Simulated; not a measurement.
# Co2Si2Ce, HSE06: a self-consistent calculation at fixed positions

Program: an electronic-structure code (development build), plane waves with its own PAW datasets. The cell is a known structure type with other elements put in, at an estimated volume. It was generated, and needn't be a real material.

## Input

Lengths are in Å, energies in eV and positions fractional. Keys for the starting density, mixing and convergence are left out.

```yaml
crystal:
  lattice:
    - [0.0, 4.14601, 0.0]
    - [4.14601, 0.0, 0.0]
    - [2.073005, 2.073005, -4.851376]
  atoms:
    - { symbol: Co, position: [0.75, 0.25, 0.5] }
    - { symbol: Co, position: [0.25, 0.75, 0.5] }
    - { symbol: Si, position: [0.3684, 0.3684, 0.2632] }
    - { symbol: Si, position: [0.6316, 0.6316, 0.7368] }
    - { symbol: Ce, position: [0.0, 0.0, 0.0] }
kpoints:
  mp_grid: { grid: [3, 3, 2], shift: [0, 0, 0] }
magnetization:
  spin_polarized: false
scf:
  occupations: { method: fermi_dirac }
hamiltonian:
  pseudopotentials: { kind: paw }
  xc: hse06
basis:
  ecutwfc: 420
```

## Result

The hybrid ran on the mesh above. Its free energy and density were then corrected to a 5×5×4 mesh, by adding the change that a PBE run showed between the two meshes.

- Free energy: -18101.4809 eV per cell, -3620.2962 eV per atom (its zero depends on the PAW datasets)
- Valence electrons: 54
- k-points at the start of the run: 8
- Spin: not polarised

Electrons near each atom are the smooth valence density's integral over a sphere (radii in Å: Co 1.39, Si 1.40, Ce 1.40). The spheres may overlap, only waves up to 11 Å⁻¹ are summed, and the values aren't ionic charges.

| Atom | Electrons |
|---|---|
| Co 1 | 16.88 |
| Co 2 | 16.88 |
| Si 3 | 3.55 |
| Si 4 | 3.55 |
| Ce 5 | 9.23 |

Long-wave Fourier components of the smooth valence density, as its integral over the cell times exp(-iG·r), in electrons:

| h k l | d, Å | Re | Im |
|---|---|---|---|
| 0 0 1 | 4.851 | -22.5 | 0.00 |
| 0 1 0 | 3.812 | 3.83 | 0.00 |
| 0 1 1 | 3.812 | 3.83 | 0.00 |
| 1 0 0 | 3.812 | 3.83 | 0.00 |
| 1 0 1 | 3.812 | 3.83 | 0.00 |
| 1 1 1 | 2.932 | -18.9 | 0.00 |
| 1 -1 0 | 2.932 | -18.9 | 0.00 |
| 0 1 2 | 2.550 | 4.06 | 0.00 |
| 0 1 -1 | 2.550 | 4.06 | 0.00 |
| 1 0 2 | 2.550 | 4.06 | 0.00 |
| 1 0 -1 | 2.550 | 4.06 | 0.00 |
| 1 1 0 | 2.509 | 25.6 | 0.00 |
| 1 1 2 | 2.509 | 25.7 | 0.00 |
| 1 -1 1 | 2.509 | 25.7 | 0.00 |

This state isn't known to be the ground state.
